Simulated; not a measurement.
# W2Cu2S8, PBE: a self-consistent calculation at fixed positions

Program: an electronic-structure code (development build), plane waves with its own PAW datasets. The cell is a known structure type with other elements put in, then strained and with its atoms displaced. It was generated, and needn't be a real material.

## Input

Lengths are in Å, energies in eV and positions fractional. Keys for the starting density, mixing and convergence are left out.

```yaml
crystal:
  lattice:
    - [5.739608, 0.030441, 0.015971]
    - [0.928554, 7.143603, 0.069531]
    - [-0.240865, -0.099541, 6.015433]
  atoms:
    - { symbol: W, position: [0.003789, 0.170225, 0.248439] }
    - { symbol: W, position: [0.022497, 0.818396, 0.755086] }
    - { symbol: Cu, position: [0.491892, 0.664607, 0.210204] }
    - { symbol: Cu, position: [0.499325, 0.332936, 0.73278] }
    - { symbol: S, position: [0.241783, 0.359176, 0.426217] }
    - { symbol: S, position: [0.769949, 0.633254, 0.583923] }
    - { symbol: S, position: [0.228487, 0.88228, 0.403397] }
    - { symbol: S, position: [0.777071, 0.128526, 0.573162] }
    - { symbol: S, position: [0.749488, 0.383571, 0.11191] }
    - { symbol: S, position: [0.236746, 0.618464, 0.92003] }
    - { symbol: S, position: [0.7799, 0.917462, 0.039906] }
    - { symbol: S, position: [0.191065, 0.099575, 0.940311] }
kpoints:
  mp_grid: { grid: [3, 3, 3], shift: [0.0, 0.0, 0.0] }
magnetization:
  spin_polarized: false
scf:
  occupations: { method: fermi_dirac }
  lower_state_search: "off"
hamiltonian:
  pseudopotentials: { kind: paw }
  xc: pbe
basis:
  ecutwfc: 420
```

## Result

- Free energy: -41237.0204 eV per cell, -3436.4184 eV per atom (its zero depends on the PAW datasets)
- Energy extrapolated to zero smearing: -41236.9085 eV per cell
- Valence electrons: 114
- k-points at the start of the run: 14
- Spin: not polarised

Electrons near each atom are the smooth valence density's integral over a sphere (radii in Å: W 1.40, Cu 1.40, S 1.32). The spheres may overlap, only waves up to 11 Å⁻¹ are summed, and the values aren't ionic charges.

| Atom | Electrons |
|---|---|
| W 1 | 12.85 |
| W 2 | 12.83 |
| Cu 3 | 18.38 |
| Cu 4 | 18.35 |
| S 5 | 5.32 |
| S 6 | 5.22 |
| S 7 | 5.34 |
| S 8 | 5.33 |
| S 9 | 5.51 |
| S 10 | 5.75 |
| S 11 | 5.33 |
| S 12 | 5.44 |

Long-wave Fourier components of the smooth valence density, as its integral over the cell times exp(-iG·r), in electrons:

| h k l | d, Å | Re | Im |
|---|---|---|---|
| 0 1 0 | 7.139 | -5.39 | -0.58 |
| 0 0 1 | 6.017 | 3.16 | -0.16 |
| 1 0 0 | 5.684 | -6.85 | -2.57 |
| 1 1 0 | 4.769 | 30.9 | -0.01 |
| 0 1 -1 | 4.617 | -7.82 | 6.53 |
| 0 1 1 | 4.585 | 8.37 | 5.53 |
| 1 0 -1 | 4.208 | -0.53 | -0.59 |
| 1 -1 0 | 4.182 | 24.4 | -0.42 |
| 1 0 1 | 4.059 | -1.73 | -0.34 |
| 1 1 -1 | 3.802 | 46.8 | -3.13 |
| 1 1 1 | 3.675 | -39.0 | -5.08 |
| 0 2 0 | 3.569 | -23.2 | -1.33 |
| 1 -1 -1 | 3.471 | -38.6 | 5.70 |
| 1 -1 1 | 3.399 | 40.5 | 5.13 |

This state isn't known to be the ground state.
